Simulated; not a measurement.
# Ag4Ca2, PBE: a self-consistent calculation at fixed positions

Program: an electronic-structure code (development build), plane waves with its own PAW datasets. The cell is strained, with displaced atoms. It was generated, and needn't be a real material.

## Input

Lengths are in Å, energies in eV and positions fractional. Keys for the starting density, mixing and convergence are left out.

```yaml
crystal:
  lattice:
    - [-0.075516, 4.757986, -0.058417]
    - [3.546761, -2.488369, 4.069294]
    - [3.598117, 2.371222, -4.18245]
  atoms:
    - { symbol: Ag, position: [0.314881, 0.265606, 0.116624] }
    - { symbol: Ag, position: [0.349773, 0.89678, 0.711047] }
    - { symbol: Ag, position: [0.663257, 0.126094, 0.287308] }
    - { symbol: Ag, position: [0.668105, 0.720547, 0.868111] }
    - { symbol: Ca, position: [0.889022, 0.639978, 0.369178] }
    - { symbol: Ca, position: [0.106663, 0.366589, 0.642266] }
kpoints:
  mp_grid: { grid: [5, 4, 4], shift: [0.5, 0.5, 0.0] }
magnetization:
  spin_polarized: false
scf:
  occupations: { method: fermi_dirac }
  lower_state_search: "off"
hamiltonian:
  pseudopotentials: { kind: paw }
  xc: pbe
basis:
  ecutwfc: 420
```

## Result

- Free energy: -33996.4507 eV per cell, -5666.0751 eV per atom (its zero depends on the PAW datasets)
- Energy extrapolated to zero smearing: -33996.4171 eV per cell
- Valence electrons: 96
- k-points at the start of the run: 40
- Spin: not polarised

Electrons near each atom are the smooth valence density's integral over a sphere (radii in Å: Ag 1.40, Ca 1.40). The spheres may overlap, only waves up to 11 Å⁻¹ are summed, and the values aren't ionic charges.

| Atom | Electrons |
|---|---|
| Ag 1 | 18.11 |
| Ag 2 | 18.13 |
| Ag 3 | 18.13 |
| Ag 4 | 18.10 |
| Ca 5 | 8.51 |
| Ca 6 | 8.48 |

Long-wave Fourier components of the smooth valence density, as the integral over the cell of the density times exp(-iG·r), in electrons:

| h k l | d, Å | Re | Im |
|---|---|---|---|
| 0 0 1 | 5.468 | 5.22 | 1.48 |
| 0 1 0 | 5.298 | 9.73 | -1.78 |
| 1 -1 1 | 4.158 | 18.1 | 1.35 |
| 0 1 -1 | 4.094 | 30.0 | -1.19 |
| 1 0 0 | 4.067 | -19.3 | 0.11 |
| 1 -1 0 | 4.019 | -0.83 | -0.63 |
| 1 0 1 | 3.899 | -0.44 | -3.83 |
| 0 1 1 | 3.570 | -32.9 | -1.24 |
| 1 -1 2 | 2.879 | 21.1 | -0.47 |
| 1 -2 1 | 2.873 | 25.3 | -0.08 |
| 1 0 -1 | 2.863 | -19.3 | 0.28 |
| 1 1 0 | 2.771 | -26.4 | -2.19 |
| 1 -1 -1 | 2.743 | 28.5 | -0.26 |
| 0 0 2 | 2.734 | -22.2 | -0.10 |

This state isn't known to be the ground state.
